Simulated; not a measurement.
# F12Ta2Ag, PBE: a self-consistent calculation at fixed positions

Program: an electronic-structure code (development build), plane waves with its own PAW datasets. The cell is strained, with displaced atoms. It was generated, and needn't be a real material.

## Input

Lengths are in Å, energies in eV and positions fractional. Keys for the starting density, mixing and convergence are left out.

```yaml
crystal:
  lattice:
    - [9.106474, -0.045639, 0.025287]
    - [-1.353541, 2.831317, 4.476628]
    - [-0.114079, -2.661898, 4.553585]
  atoms:
    - { symbol: F, position: [0.135628, 0.732666, 0.23935] }
    - { symbol: F, position: [0.867177, 0.270509, 0.753651] }
    - { symbol: F, position: [0.198746, 0.286647, 0.631439] }
    - { symbol: F, position: [0.796302, 0.707524, 0.37041] }
    - { symbol: F, position: [0.435231, 0.731683, 0.287802] }
    - { symbol: F, position: [0.566796, 0.276908, 0.718897] }
    - { symbol: F, position: [0.36969, 0.259163, 0.207392] }
    - { symbol: F, position: [0.631093, 0.731042, 0.801994] }
    - { symbol: F, position: [0.082898, 0.257603, 0.176289] }
    - { symbol: F, position: [0.919228, 0.745976, 0.815761] }
    - { symbol: Ta, position: [0.270767, 0.517813, 0.223402] }
    - { symbol: Ta, position: [0.732786, 0.484601, 0.780937] }
    - { symbol: F, position: [0.279084, 0.743032, 0.823957] }
    - { symbol: F, position: [0.723488, 0.266737, 0.177293] }
    - { symbol: Ag, position: [0.005212, 0.007085, 0.996326] }
kpoints:
  mp_grid: { grid: [2, 4, 4], shift: [0.5, 0.5, 0.0] }
magnetization:
  spin_polarized: false
scf:
  occupations: { method: fermi_dirac }
  lower_state_search: "off"
hamiltonian:
  pseudopotentials: { kind: paw }
  xc: pbe
basis:
  ecutwfc: 420
```

## Result

- Free energy: -37163.7217 eV per cell, -2477.5814 eV per atom (its zero depends on the PAW datasets)
- Energy extrapolated to zero smearing: -37163.6482 eV per cell
- Valence electrons: 129
- k-points at the start of the run: 16
- Spin: not polarised

Electrons near each atom are the smooth valence density's integral over a sphere (radii in Å: F 0.96, Ta 1.40, Ag 1.40). The spheres may overlap, only waves up to 11 Å⁻¹ are summed, and the values aren't ionic charges.

| Atom | Electrons |
|---|---|
| F 1 | 6.77 |
| F 2 | 6.76 |
| F 3 | 6.73 |
| F 4 | 6.73 |
| F 5 | 6.77 |
| F 6 | 6.79 |
| F 7 | 6.72 |
| F 8 | 6.74 |
| F 9 | 6.76 |
| F 10 | 6.75 |
| Ta 11 | 12.26 |
| Ta 12 | 12.43 |
| F 13 | 6.72 |
| F 14 | 6.73 |
| Ag 15 | 18.07 |

Long-wave Fourier components of the smooth valence density, as its integral over the cell times exp(-iG·r), in electrons:

| h k l | d, Å | Re | Im |
|---|---|---|---|
| 1 0 0 | 8.769 | 15.9 | -0.50 |
| 1 -1 0 | 4.703 | 16.4 | -0.54 |
| 0 1 0 | 4.700 | -11.4 | -0.55 |
| 0 0 1 | 4.681 | 22.7 | 0.45 |
| 0 1 1 | 4.518 | 14.3 | -0.40 |
| 2 0 0 | 4.385 | -11.3 | -0.91 |
| 1 0 1 | 4.332 | -9.37 | 0.50 |
| 1 -1 -1 | 4.292 | -8.48 | -0.89 |
| 1 0 -1 | 3.953 | 39.8 | -1.30 |
| 1 1 1 | 3.787 | 37.4 | -0.75 |
| 2 -1 0 | 3.749 | 37.8 | 0.28 |
| 1 1 0 | 3.744 | 17.5 | -2.51 |
| 2 -1 -1 | 3.418 | 18.8 | -0.20 |
| 2 0 1 | 3.391 | 16.7 | -0.86 |

This state isn't known to be the ground state.
